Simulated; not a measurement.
# Cd2Yb4Se8, r2SCAN: a self-consistent calculation at fixed positions

Program: an electronic-structure code (development build), plane waves with its own PAW datasets. The cell is disordered. It was generated, and needn't be a real material.

## Input

Lengths are in Å, energies in eV and positions fractional. Keys for the starting density, mixing and convergence are left out.

```yaml
crystal:
  lattice:
    - [6.197797, -0.1606, 0.472799]
    - [-1.304628, 7.88885, 0.933419]
    - [0.492146, 0.691716, 8.112484]
  atoms:
    - { symbol: Cd, position: [0.914275, 0.920514, 0.665341] }
    - { symbol: Cd, position: [0.77457, 0.261834, 0.592145] }
    - { symbol: Yb, position: [0.119506, 0.727368, 0.985112] }
    - { symbol: Yb, position: [0.832536, 0.033673, 0.263984] }
    - { symbol: Yb, position: [0.469389, 0.550501, 0.650118] }
    - { symbol: Yb, position: [0.557884, 0.623862, 0.197911] }
    - { symbol: Se, position: [0.23379, 0.157548, 0.79376] }
    - { symbol: Se, position: [0.244908, 0.900743, 0.390053] }
    - { symbol: Se, position: [0.673346, 0.375951, 0.955876] }
    - { symbol: Se, position: [0.433493, 0.046433, 0.061105] }
    - { symbol: Se, position: [0.418986, 0.234471, 0.399829] }
    - { symbol: Se, position: [0.20857, 0.34679, 0.048145] }
    - { symbol: Se, position: [0.45693, 0.939601, 0.656735] }
    - { symbol: Se, position: [0.970436, 0.573195, 0.681354] }
kpoints:
  mp_grid: { grid: [3, 3, 3], shift: [0.5, 0.5, 0.5] }
magnetization:
  spin_polarized: false
scf:
  occupations: { method: methfessel_paxton, width: 0.0477 }
  lower_state_search: standard
hamiltonian:
  pseudopotentials: { kind: paw }
  xc: r2scan
basis:
  ecutwfc: 500
```

## Result

- Free energy: -115589.6708 eV per cell, -8256.4051 eV per atom (its zero depends on the PAW datasets)
- Energy extrapolated to zero smearing: -115589.6708 eV per cell
- Valence electrons: 264
- k-points at the start of the run: 14
- Spin: not polarised

Electrons near each atom are the smooth valence density's integral over a sphere (radii in Å: Cd 1.40, Yb 1.40, Se 1.40). The spheres may overlap, only waves up to 11 Å⁻¹ are summed, and the values aren't ionic charges.

| Atom | Electrons |
|---|---|
| Cd 1 | 18.66 |
| Cd 2 | 18.60 |
| Yb 3 | 21.97 |
| Yb 4 | 21.91 |
| Yb 5 | 21.94 |
| Yb 6 | 21.95 |
| Se 7 | 14.87 |
| Se 8 | 14.90 |
| Se 9 | 14.89 |
| Se 10 | 14.93 |
| Se 11 | 14.92 |
| Se 12 | 14.91 |
| Se 13 | 14.99 |
| Se 14 | 14.97 |

Long-wave Fourier components of the smooth valence density, as the integral over the cell of the density times exp(-iG·r), in electrons:

| h k l | d, Å | Re | Im |
|---|---|---|---|
| 0 0 1 | 7.890 | -2.29 | 19.3 |
| 0 1 0 | 7.731 | 14.0 | -3.45 |
| 0 1 1 | 6.244 | -19.1 | -12.8 |
| 1 0 0 | 6.026 | -23.0 | -9.59 |
| 1 -1 0 | 5.322 | 6.65 | -22.2 |
| 1 0 1 | 5.247 | 11.1 | -3.63 |
| 0 1 -1 | 5.004 | -19.2 | 20.4 |
| 1 0 -1 | 4.433 | 2.86 | -39.0 |
| 1 -1 1 | 4.418 | 15.7 | -22.5 |
| 1 -1 -1 | 4.407 | -22.3 | 3.23 |
| 1 1 0 | 4.334 | 29.8 | 7.34 |
| 1 1 1 | 4.269 | -18.7 | -1.76 |
| 0 0 2 | 3.945 | -9.49 | -49.9 |
| 0 1 2 | 3.872 | 0.78 | 2.80 |

This state isn't known to be the ground state.
